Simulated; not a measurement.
# Cu4Te6Hf2Ge, r2SCAN: a self-consistent calculation at fixed positions

Program: an electronic-structure code (development build), plane waves with its own PAW datasets. The cell is a crystal's, with a point defect. It was generated, and needn't be a real material.

## Input

Lengths are in Å, energies in eV and positions fractional. Keys for the starting density, mixing and convergence are left out.

```yaml
crystal:
  lattice:
    - [-0.091822, 4.25444, -0.025358]
    - [10.759515, -2.355846, -0.092369]
    - [1.02913, 0.024414, -7.160394]
  atoms:
    - { symbol: Cu, position: [0.945775, 0.906119, 0.145667] }
    - { symbol: Cu, position: [0.048201, 0.096066, 0.846052] }
    - { symbol: Te, position: [0.410912, 0.834363, 0.366277] }
    - { symbol: Te, position: [0.576741, 0.161467, 0.629175] }
    - { symbol: Te, position: [0.247661, 0.492594, 0.787487] }
    - { symbol: Te, position: [0.755655, 0.503059, 0.218523] }
    - { symbol: Cu, position: [0.298442, 0.574147, 0.436834] }
    - { symbol: Cu, position: [0.708768, 0.429043, 0.566654] }
    - { symbol: Te, position: [0.904073, 0.8353, 0.822831] }
    - { symbol: Te, position: [0.085512, 0.165948, 0.180889] }
    - { symbol: Hf, position: [0.349914, 0.706127, 0.053779] }
    - { symbol: Hf, position: [0.656662, 0.295285, 0.943717] }
    - { symbol: Ge, position: [0.914748, 0.963816, 0.529234] }
kpoints:
  mp_grid: { grid: [4, 2, 3], shift: [0.0, 0.5, 0.5] }
magnetization:
  spin_polarized: false
scf:
  occupations: { method: gaussian, width: 0.0489 }
  lower_state_search: "off"
hamiltonian:
  pseudopotentials: { kind: paw }
  xc: r2scan
basis:
  ecutwfc: 500
```

## Result

- Free energy: -104265.5318 eV per cell, -8020.4255 eV per atom (its zero depends on the PAW datasets)
- Energy extrapolated to zero smearing: -104265.5267 eV per cell
- Valence electrons: 238
- k-points at the start of the run: 12
- Spin: not polarised

Electrons near each atom are the smooth valence density's integral over a sphere (radii in Å: Cu 1.40, Te 1.40, Hf 1.40, Ge 1.40). The spheres may overlap, only waves up to 11 Å⁻¹ are summed, and the values aren't ionic charges.

| Atom | Electrons |
|---|---|
| Cu 1 | 18.50 |
| Cu 2 | 18.51 |
| Te 3 | 14.24 |
| Te 4 | 14.17 |
| Te 5 | 14.19 |
| Te 6 | 14.18 |
| Cu 7 | 18.47 |
| Cu 8 | 18.50 |
| Te 9 | 14.36 |
| Te 10 | 14.19 |
| Hf 11 | 23.80 |
| Hf 12 | 23.76 |
| Ge 13 | 12.99 |

Long-wave Fourier components of the smooth valence density, as its integral over the cell times exp(-iG·r), in electrons:

| h k l | d, Å | Re | Im |
|---|---|---|---|
| 0 1 0 | 10.582 | -2.55 | 2.91 |
| 0 0 1 | 7.149 | 19.3 | 3.03 |
| 0 1 1 | 6.393 | 46.5 | -0.15 |
| 0 1 -1 | 5.545 | -20.0 | -4.50 |
| 0 2 0 | 5.291 | 8.14 | 5.44 |
| 0 2 1 | 4.601 | -46.9 | -0.25 |
| 1 -1 0 | 4.204 | 11.2 | 4.96 |
| 1 0 0 | 4.133 | 8.18 | 6.83 |
| 0 2 -1 | 3.974 | -46.9 | -5.16 |
| 1 -2 0 | 3.715 | 85.3 | 1.12 |
| 1 -1 -1 | 3.652 | 0.92 | -4.21 |
| 1 0 1 | 3.645 | 3.62 | -2.42 |
| 1 -1 1 | 3.597 | 21.5 | 1.12 |
| 0 0 2 | 3.575 | 16.2 | -3.32 |

This state isn't known to be the ground state.
